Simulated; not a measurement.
# La2O2I2, PBE: a self-consistent calculation at fixed positions

Program: an electronic-structure code (development build), plane waves with its own PAW datasets. The cell is a known structure type with other elements put in, at an estimated volume. It was generated, and needn't be a real material.

## Input

Lengths are in Å, energies in eV and positions fractional. Keys for the starting density, mixing and convergence are left out.

```yaml
crystal:
  lattice:
    - [4.251148, 0.0, 0.0]
    - [0.0, 4.251148, 0.0]
    - [0.0, 0.0, 8.063105]
  atoms:
    - { symbol: La, position: [0.0, 0.5, 0.16] }
    - { symbol: La, position: [0.5, 0.0, 0.84] }
    - { symbol: O, position: [0.0, 0.0, 0.0] }
    - { symbol: O, position: [0.5, 0.5, 0.0] }
    - { symbol: I, position: [0.0, 0.5, 0.64] }
    - { symbol: I, position: [0.5, 0.0, 0.36] }
kpoints:
  mp_grid: { grid: [4, 4, 3], shift: [0.0, 0.0, 0.0] }
magnetization:
  spin_polarized: false
scf:
  occupations: { method: fermi_dirac }
  lower_state_search: "off"
hamiltonian:
  pseudopotentials: { kind: paw }
  xc: pbe
basis:
  ecutwfc: 420
```

## Result

- Free energy: -28672.0610 eV per cell, -4778.6768 eV per atom (its zero depends on the PAW datasets)
- Energy extrapolated to zero smearing: -28672.0610 eV per cell
- Valence electrons: 68
- k-points at the start of the run: 12
- Spin: not polarised

Electrons near each atom are the smooth valence density's integral over a sphere (radii in Å: La 1.40, O 0.95, I 1.40). The spheres may overlap, only waves up to 11 Å⁻¹ are summed, and the values aren't ionic charges.

| Atom | Electrons |
|---|---|
| La 1 | 8.16 |
| La 2 | 8.16 |
| O 3 | 5.63 |
| O 4 | 5.63 |
| I 5 | 15.16 |
| I 6 | 15.16 |

Long-wave Fourier components of the smooth valence density, as its integral over the cell times exp(-iG·r), in electrons:

| h k l | d, Å | Re | Im |
|---|---|---|---|
| 0 0 1 | 8.063 | 1.70 | 0.00 |
| 0 0 2 | 4.032 | 0.80 | 0.00 |
| 0 1 1 | 3.760 | 0.00 | -9.23 |
| 0 1 -1 | 3.760 | 0.00 | 9.23 |
| 1 0 1 | 3.760 | 0.00 | 9.23 |
| 1 0 -1 | 3.760 | 0.00 | -9.23 |
| 1 1 0 | 3.006 | -19.2 | 0.00 |
| 1 -1 0 | 3.006 | -19.2 | 0.00 |
| 0 1 2 | 2.925 | 0.00 | 26.5 |
| 0 1 -2 | 2.925 | 0.00 | -26.5 |
| 1 0 2 | 2.925 | 0.00 | -26.5 |
| 1 0 -2 | 2.925 | 0.00 | 26.5 |
| 1 1 1 | 2.817 | 17.1 | 0.00 |
| 1 1 -1 | 2.817 | 17.1 | 0.00 |

This state isn't known to be the ground state.
